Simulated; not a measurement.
# O4Br4Sn4, PBE: a self-consistent calculation at fixed positions

Program: an electronic-structure code (development build), plane waves with its own PAW datasets. The cell is a known structure type with other elements put in, then strained and with its atoms displaced. It was generated, and needn't be a real material.

## Input

Lengths are in Å, energies in eV and positions fractional. Keys for the starting density, mixing and convergence are left out.

```yaml
crystal:
  lattice:
    - [6.159114, 0.000604, 0.015255]
    - [0.00043, 4.403022, 0.00773]
    - [0.025241, 0.017951, 10.193846]
  atoms:
    - { symbol: O, position: [0.407169, 0.239397, 0.515371] }
    - { symbol: O, position: [0.149386, 0.711155, 0.994378] }
    - { symbol: O, position: [0.887876, 0.219429, 0.972804] }
    - { symbol: O, position: [0.57, 0.768534, 0.470154] }
    - { symbol: Br, position: [0.334746, 0.292324, 0.858679] }
    - { symbol: Br, position: [0.112648, 0.793326, 0.367155] }
    - { symbol: Br, position: [0.899317, 0.305661, 0.604302] }
    - { symbol: Br, position: [0.593191, 0.75833, 0.129284] }
    - { symbol: Sn, position: [0.259493, 0.254474, 0.088445] }
    - { symbol: Sn, position: [0.254023, 0.820366, 0.592718] }
    - { symbol: Sn, position: [0.703424, 0.269864, 0.402321] }
    - { symbol: Sn, position: [0.736286, 0.776271, 0.88343] }
kpoints:
  mp_grid: { grid: [3, 4, 2], shift: [0.5, 0.0, 0.0] }
magnetization:
  spin_polarized: false
scf:
  occupations: { method: fermi_dirac }
  lower_state_search: "off"
hamiltonian:
  pseudopotentials: { kind: paw }
  xc: pbe
basis:
  ecutwfc: 420
```

## Result

- Free energy: -37492.5442 eV per cell, -3124.3787 eV per atom (its zero depends on the PAW datasets)
- Energy extrapolated to zero smearing: -37492.3596 eV per cell
- Valence electrons: 108
- k-points at the start of the run: 14
- Spin: not polarised

Electrons near each atom are the smooth valence density's integral over a sphere (radii in Å: O 0.95, Br 1.40, Sn 1.40). The spheres may overlap, only waves up to 11 Å⁻¹ are summed, and the values aren't ionic charges.

| Atom | Electrons |
|---|---|
| O 1 | 5.50 |
| O 2 | 5.37 |
| O 3 | 5.38 |
| O 4 | 5.43 |
| Br 5 | 6.11 |
| Br 6 | 6.12 |
| Br 7 | 6.18 |
| Br 8 | 6.04 |
| Sn 9 | 12.07 |
| Sn 10 | 12.11 |
| Sn 11 | 12.13 |
| Sn 12 | 11.92 |

Long-wave Fourier components of the smooth valence density, as its integral over the cell times exp(-iG·r), in electrons:

| h k l | d, Å | Re | Im |
|---|---|---|---|
| 0 0 1 | 10.194 | -1.70 | 1.64 |
| 1 0 0 | 6.159 | -6.30 | -4.20 |
| 1 0 1 | 5.283 | 8.25 | 1.63 |
| 1 0 -1 | 5.260 | 7.44 | -5.23 |
| 0 0 2 | 5.097 | 34.8 | 4.58 |
| 0 1 0 | 4.403 | 3.95 | -0.85 |
| 0 1 1 | 4.047 | -11.3 | 1.76 |
| 0 1 -1 | 4.037 | 5.53 | -1.30 |
| 1 0 2 | 3.936 | -29.4 | -4.96 |
| 1 0 -2 | 3.917 | 25.4 | -3.44 |
| 1 1 0 | 3.582 | -0.23 | -2.54 |
| 1 -1 0 | 3.582 | -0.91 | -1.78 |
| 0 0 3 | 3.398 | -3.39 | 0.65 |
| 1 1 1 | 3.386 | -19.5 | 2.29 |

This state isn't known to be the ground state.
